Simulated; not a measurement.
# Ge2Cs6, r2SCAN: a self-consistent calculation at fixed positions

Program: an electronic-structure code (development build), plane waves with its own PAW datasets. The cell is a known structure type with other elements put in, at an estimated volume. It was generated, and needn't be a real material.

## Input

Lengths are in Å, energies in eV and positions fractional. Keys for the starting density, mixing and convergence are left out.

```yaml
crystal:
  lattice:
    - [3.140052, 5.438726, 0.0]
    - [-3.140052, 5.438726, 0.0]
    - [0.0, 0.0, 11.14575]
  atoms:
    - { symbol: Ge, position: [0.3333, 0.3334, 0.25] }
    - { symbol: Ge, position: [0.6666, 0.6667, 0.75] }
    - { symbol: Cs, position: [0.0, 0.0, 0.25] }
    - { symbol: Cs, position: [0.0, 0.0, 0.75] }
    - { symbol: Cs, position: [0.3333, 0.3334, 0.583] }
    - { symbol: Cs, position: [0.6666, 0.6667, 0.083] }
    - { symbol: Cs, position: [0.3333, 0.3334, 0.917] }
    - { symbol: Cs, position: [0.6667, 0.6667, 0.417] }
kpoints:
  mp_grid: { grid: [4, 4, 2], shift: [0.0, 0.0, 0.0] }
magnetization:
  spin_polarized: false
scf:
  occupations: { method: fermi_dirac }
  lower_state_search: "off"
hamiltonian:
  pseudopotentials: { kind: paw }
  xc: r2scan
basis:
  ecutwfc: 500
```

## Result

- Free energy: -42720.6095 eV per cell, -5340.0762 eV per atom (its zero depends on the PAW datasets)
- Energy extrapolated to zero smearing: -42720.4491 eV per cell
- Valence electrons: 82
- k-points at the start of the run: 20
- Spin: not polarised

Electrons near each atom are the smooth valence density's integral over a sphere (radii in Å: Ge 1.40, Cs 1.40). The spheres may overlap, only waves up to 11 Å⁻¹ are summed, and the values aren't ionic charges.

| Atom | Electrons |
|---|---|
| Ge 1 | 12.66 |
| Ge 2 | 12.66 |
| Cs 3 | 6.71 |
| Cs 4 | 6.71 |
| Cs 5 | 6.69 |
| Cs 6 | 6.69 |
| Cs 7 | 6.69 |
| Cs 8 | 6.69 |

Long-wave Fourier components of the smooth valence density, as its integral over the cell times exp(-iG·r), in electrons:

| h k l | d, Å | Re | Im |
|---|---|---|---|
| 0 0 2 | 5.573 | -25.5 | 0.00 |
| 0 1 0 | 5.439 | -12.8 | 0.01 |
| 1 0 0 | 5.439 | -12.8 | -0.01 |
| 1 1 0 | 5.439 | -12.7 | 0.00 |
| 0 1 1 | 4.888 | -11.4 | 0.00 |
| 0 1 -1 | 4.888 | 11.4 | 0.00 |
| 1 0 1 | 4.888 | -11.4 | -0.01 |
| 1 0 -1 | 4.888 | 11.4 | 0.00 |
| 1 1 1 | 4.888 | 11.4 | 0.00 |
| 1 1 -1 | 4.888 | -11.4 | 0.00 |
| 0 1 2 | 3.892 | -2.52 | 0.00 |
| 0 1 -2 | 3.892 | -2.52 | 0.00 |
| 1 0 2 | 3.892 | -2.52 | 0.00 |
| 1 0 -2 | 3.892 | -2.52 | 0.00 |

This state isn't known to be the ground state.
